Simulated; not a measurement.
# Rh2S, a composed functional: a self-consistent calculation at fixed positions

Program: an electronic-structure code (development build), plane waves with its own PAW datasets. The cell is a known structure type with other elements put in, at an estimated volume. It was generated, and needn't be a real material.

## Input

Lengths are in Å, energies in eV and positions fractional. Keys for the starting density, mixing and convergence are left out.

```yaml
crystal:
  lattice:
    - [0.0, 2.798411, 2.798411]
    - [2.798411, 0.0, 2.798411]
    - [2.798411, 2.798411, 0.0]
  atoms:
    - { symbol: Rh, position: [0.25, 0.25, 0.25] }
    - { symbol: Rh, position: [0.75, 0.75, 0.75] }
    - { symbol: S, position: [0.0, 0.0, 0.0] }
kpoints:
  mp_grid: { grid: [6, 6, 6], shift: [0.0, 0.0, 0.0] }
magnetization:
  spin_polarized: false
scf:
  occupations: { method: gaussian, width: 0.0204 }
  lower_state_search: "off"
hamiltonian:
  pseudopotentials: { kind: paw }
  xc: { exchange: r2scan, correlation: pbesol }
basis:
  ecutwfc: 500
```

## Result

- Free energy: -13755.4864 eV per cell, -4585.1621 eV per atom (its zero depends on the PAW datasets)
- Energy extrapolated to zero smearing: -13755.4856 eV per cell
- Valence electrons: 40
- k-points at the start of the run: 16
- Spin: not polarised

Electrons near each atom are the smooth valence density's integral over a sphere (radii in Å: Rh 1.40, S 1.32). The spheres may overlap, only waves up to 11 Å⁻¹ are summed, and the values aren't ionic charges.

| Atom | Electrons |
|---|---|
| Rh 1 | 16.47 |
| Rh 2 | 16.47 |
| S 3 | 5.85 |

Long-wave Fourier components of the smooth valence density, as its integral over the cell times exp(-iG·r), in electrons:

| h k l | d, Å | Re | Im |
|---|---|---|---|
| 0 0 1 | 3.231 | 2.85 | 0.00 |
| 0 1 0 | 3.231 | 2.85 | 0.00 |
| 1 0 0 | 3.231 | 2.85 | 0.00 |
| 1 1 1 | 3.231 | 2.85 | 0.00 |
| 0 1 1 | 2.798 | -18.0 | 0.00 |
| 1 0 1 | 2.798 | -18.0 | 0.00 |
| 1 1 0 | 2.798 | -18.0 | 0.00 |
| 0 1 -1 | 1.979 | 13.9 | 0.00 |
| 1 0 -1 | 1.979 | 13.9 | 0.00 |
| 1 1 2 | 1.979 | 13.9 | 0.00 |
| 1 2 1 | 1.979 | 13.9 | 0.00 |
| 1 -1 0 | 1.979 | 13.9 | 0.00 |
| 2 1 1 | 1.979 | 13.9 | 0.00 |
| 0 1 2 | 1.688 | 0.15 | 0.00 |

This state isn't known to be the ground state.
